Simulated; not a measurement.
# La2O2N, PBEsol with spin-orbit coupling: a self-consistent calculation at fixed positions

Program: an electronic-structure code (development build), plane waves with its own PAW datasets. The cell is a known structure type with other elements put in, at an estimated volume. It was generated, and needn't be a real material.

## Input

Lengths are in Å, energies in eV and positions fractional. Keys for the starting density, mixing and convergence are left out.

```yaml
crystal:
  lattice:
    - [0.0, 3.817966, 0.0]
    - [3.817966, 0.0, 0.0]
    - [1.908983, 1.908983, -6.070872]
  atoms:
    - { symbol: La, position: [0.346, 0.346, 0.308] }
    - { symbol: La, position: [0.654, 0.654, 0.692] }
    - { symbol: O, position: [0.75, 0.25, 0.5] }
    - { symbol: O, position: [0.25, 0.75, 0.5] }
    - { symbol: "N", position: [0.0, 0.0, 0.0] }
kpoints:
  mp_grid: { grid: [5, 5, 3], shift: [0.0, 0.0, 0.5] }
magnetization:
  noncollinear: true
  spin_orbit: true
scf:
  occupations: { method: fermi_dirac }
hamiltonian:
  pseudopotentials: { kind: paw_fr }
  xc: pbesol
basis:
  ecutwfc: 420
```

## Result

- Free energy: -13837.8272 eV per cell, -2767.5654 eV per atom (its zero depends on the PAW datasets)
- Energy extrapolated to zero smearing: -13837.7698 eV per cell
- Valence electrons: 39
- k-points at the start of the run: 24
- Spin: spinor wavefunctions, with every site's spin moment under 0.01 μB

Electrons near each atom are the smooth valence density's integral over a sphere (radii in Å: La 1.40, O 0.95, N 1.02). The spheres may overlap, only waves up to 11 Å⁻¹ are summed, and the values aren't ionic charges.

| Atom | Electrons |
|---|---|
| La 1 | 8.48 |
| La 2 | 8.48 |
| O 3 | 5.82 |
| O 4 | 5.82 |
| N 5 | 4.32 |

Long-wave Fourier components of the smooth valence density, as its integral over the cell times exp(-iG·r), in electrons:

| h k l | d, Å | Re | Im |
|---|---|---|---|
| 0 0 1 | 6.071 | -12.6 | 0.00 |
| 0 1 0 | 3.642 | -2.12 | 0.00 |
| 0 1 1 | 3.642 | -2.12 | 0.00 |
| 1 0 0 | 3.642 | -2.12 | 0.00 |
| 1 0 1 | 3.642 | -2.12 | 0.00 |
| 0 0 2 | 3.035 | 6.33 | 0.00 |
| 0 1 2 | 2.777 | 10.0 | 0.00 |
| 0 1 -1 | 2.777 | 10.0 | 0.00 |
| 1 0 2 | 2.777 | 10.0 | 0.00 |
| 1 0 -1 | 2.777 | 10.0 | 0.00 |
| 1 1 1 | 2.700 | 1.26 | 0.00 |
| 1 -1 0 | 2.700 | 1.26 | 0.00 |
| 1 1 0 | 2.467 | 8.50 | 0.00 |
| 1 1 2 | 2.467 | 8.50 | 0.00 |

A later search on this cell and these settings reached a lower state, so the state above isn't the ground state.
